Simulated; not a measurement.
# Bi2ZrCdBr2S4, ωPBEh: a self-consistent calculation at fixed positions

Program: an electronic-structure code (development build), plane waves with its own PAW datasets. The cell is a crystal's, with a point defect. It was generated, and needn't be a real material.

## Input

Lengths are in Å, energies in eV and positions fractional. Keys for the starting density, mixing and convergence are left out.

```yaml
crystal:
  lattice:
    - [0.008281, 3.891891, -0.002358]
    - [6.265923, -1.932553, -0.094835]
    - [0.31474, 0.006001, -9.482355]
  atoms:
    - { symbol: Bi, position: [0.294777, 0.567956, 0.303659] }
    - { symbol: Bi, position: [0.727837, 0.426391, 0.696763] }
    - { symbol: Zr, position: [0.982691, 0.998287, 0.497715] }
    - { symbol: Cd, position: [0.992788, 0.999908, 0.992597] }
    - { symbol: Br, position: [0.631743, 0.284732, 0.071763] }
    - { symbol: Br, position: [0.369629, 0.728413, 0.932668] }
    - { symbol: S, position: [0.922268, 0.831347, 0.250432] }
    - { symbol: S, position: [0.097619, 0.149976, 0.745905] }
    - { symbol: S, position: [0.352311, 0.698693, 0.553857] }
    - { symbol: S, position: [0.658802, 0.292432, 0.445558] }
kpoints:
  mp_grid: { grid: [4, 2, 1], shift: [0, 0, 0] }
magnetization:
  spin_polarized: false
scf:
  occupations: { method: fermi_dirac }
hamiltonian:
  pseudopotentials: { kind: paw }
  xc: wpbeh
total_charge: 1
basis:
  ecutwfc: 420
```

## Result

The hybrid ran on the mesh above. Its free energy and density were then corrected to a 5×3×2 mesh, by adding the change that a PBE run showed between the two meshes.

- Free energy: -46414.6146 eV per cell, -4641.4615 eV per atom (its zero depends on the PAW datasets)
- Valence electrons: 99
- k-points at the start of the run: 6
- Spin: not polarised

Electrons near each atom are the smooth valence density's integral over a sphere (radii in Å: Bi 1.40, Zr 1.40, Cd 1.40, Br 1.40, S 1.32). The spheres may overlap, only waves up to 11 Å⁻¹ are summed, and the values aren't ionic charges.

| Atom | Electrons |
|---|---|
| Bi 1 | 12.66 |
| Bi 2 | 12.63 |
| Zr 3 | 9.79 |
| Cd 4 | 18.70 |
| Br 5 | 6.07 |
| Br 6 | 6.10 |
| S 7 | 5.42 |
| S 8 | 5.44 |
| S 9 | 5.41 |
| S 10 | 5.42 |

Long-wave Fourier components of the smooth valence density, as its integral over the cell times exp(-iG·r), in electrons:

| h k l | d, Å | Re | Im |
|---|---|---|---|
| 0 0 1 | 9.476 | 0.14 | 0.54 |
| 0 1 0 | 6.263 | 5.63 | 0.03 |
| 0 1 1 | 5.346 | 25.7 | 1.73 |
| 0 1 -1 | 5.112 | 6.03 | -1.12 |
| 0 0 2 | 4.738 | 12.3 | 1.48 |
| 0 1 2 | 3.870 | 22.6 | 2.10 |
| 1 0 0 | 3.721 | 14.9 | 1.54 |
| 1 -1 0 | 3.712 | 15.1 | 1.11 |
| 0 1 -2 | 3.694 | 36.2 | -1.48 |
| 1 0 1 | 3.482 | -1.01 | 1.30 |
| 1 -1 -1 | 3.472 | -0.39 | -0.09 |
| 1 0 -1 | 3.446 | 17.0 | -1.75 |
| 1 -1 1 | 3.441 | 18.3 | -0.98 |
| 0 0 3 | 3.159 | 20.4 | 1.54 |

This state isn't known to be the ground state.
